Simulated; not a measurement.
# SmIn4Ti2, PBE: a self-consistent calculation at fixed positions

Program: an electronic-structure code (development build), plane waves with its own PAW datasets. The cell is a known structure type with other elements put in, at an estimated volume. It was generated, and needn't be a real material.

## Input

Lengths are in Å, energies in eV and positions fractional. Keys for the starting density, mixing and convergence are left out.

```yaml
crystal:
  lattice:
    - [-3.63472907, 3.63472907, 2.96973339]
    - [3.63472907, -3.63472907, 2.96973339]
    - [3.63472907, 3.63472907, -2.96973339]
  atoms:
    - { symbol: Sm, position: [0.0, 0.0, 0.0], spin: 5.0 }
    - { symbol: In, position: [0.303, 0.303, 0.606] }
    - { symbol: In, position: [0.303, 0.697, 0.0] }
    - { symbol: In, position: [0.697, 0.697, 0.394] }
    - { symbol: In, position: [0.697, 0.303, 0.0] }
    - { symbol: Ti, position: [0.75, 0.25, 0.5], spin: -1.0 }
    - { symbol: Ti, position: [0.25, 0.75, 0.5], spin: 1.0 }
kpoints:
  mp_grid: { grid: [4, 4, 4], shift: [0.5, 0.5, 0.5] }
magnetization:
  spin_polarized: true
scf:
  occupations: { method: fermi_dirac, width: 0.0171 }
hamiltonian:
  pseudopotentials: { kind: paw }
  xc: pbe
basis:
  ecutwfc: 420
```

## Result

- Free energy: -35636.7965 eV per cell, -5090.9709 eV per atom (its zero depends on the PAW datasets)
- Energy extrapolated to zero smearing: -35636.7914 eV per cell
- Valence electrons: 92
- k-points at the start of the run: 32 (the crystal's symmetry wasn't imposed)
- Spin: collinear
- Total spin moment of the cell: about 5.2 μB

Electrons near each atom are the smooth valence density's integral over a sphere (radii in Å: Sm 1.40, In 1.40, Ti 1.40). The spheres may overlap, only waves up to 11 Å⁻¹ are summed, and the values aren't ionic charges. The spin moments are the program's own, from other spheres that don't overlap.

| Atom | Electrons | Spin moment, μB |
|---|---|---|
| Sm 1 | 13.76 | 5.62 |
| In 2 | 11.62 | 0.01 |
| In 3 | 11.62 | 0.01 |
| In 4 | 11.62 | 0.01 |
| In 5 | 11.62 | 0.01 |
| Ti 6 | 10.70 | -0.42 |
| Ti 7 | 10.69 | -0.21 |

Long-wave Fourier components of the smooth valence density, as its integral over the cell times exp(-iG·r), in electrons:

| h k l | d, Å | Re | Im |
|---|---|---|---|
| 0 0 1 | 5.140 | -2.77 | 0.00 |
| 1 -1 0 | 5.140 | -2.77 | 0.00 |
| 1 0 -1 | 4.599 | -1.19 | 0.00 |
| 0 1 0 | 4.599 | -1.19 | 0.00 |
| 0 1 -1 | 4.599 | -1.19 | 0.00 |
| 1 0 0 | 4.599 | -1.19 | 0.00 |
| 1 -1 -1 | 3.635 | -0.76 | 0.00 |
| 1 -1 1 | 3.635 | -0.76 | 0.00 |
| 1 1 -1 | 2.970 | 24.6 | 0.00 |
| 2 -1 -1 | 2.852 | 15.6 | 0.00 |
| 0 1 1 | 2.852 | 15.6 | 0.00 |
| 0 1 -2 | 2.852 | 15.6 | 0.00 |
| 1 0 1 | 2.852 | 15.6 | 0.00 |
| 1 0 -2 | 2.852 | 15.6 | 0.00 |

This state isn't known to be the ground state. An open f shell has many self-consistent states, and a run often ends in a higher one.
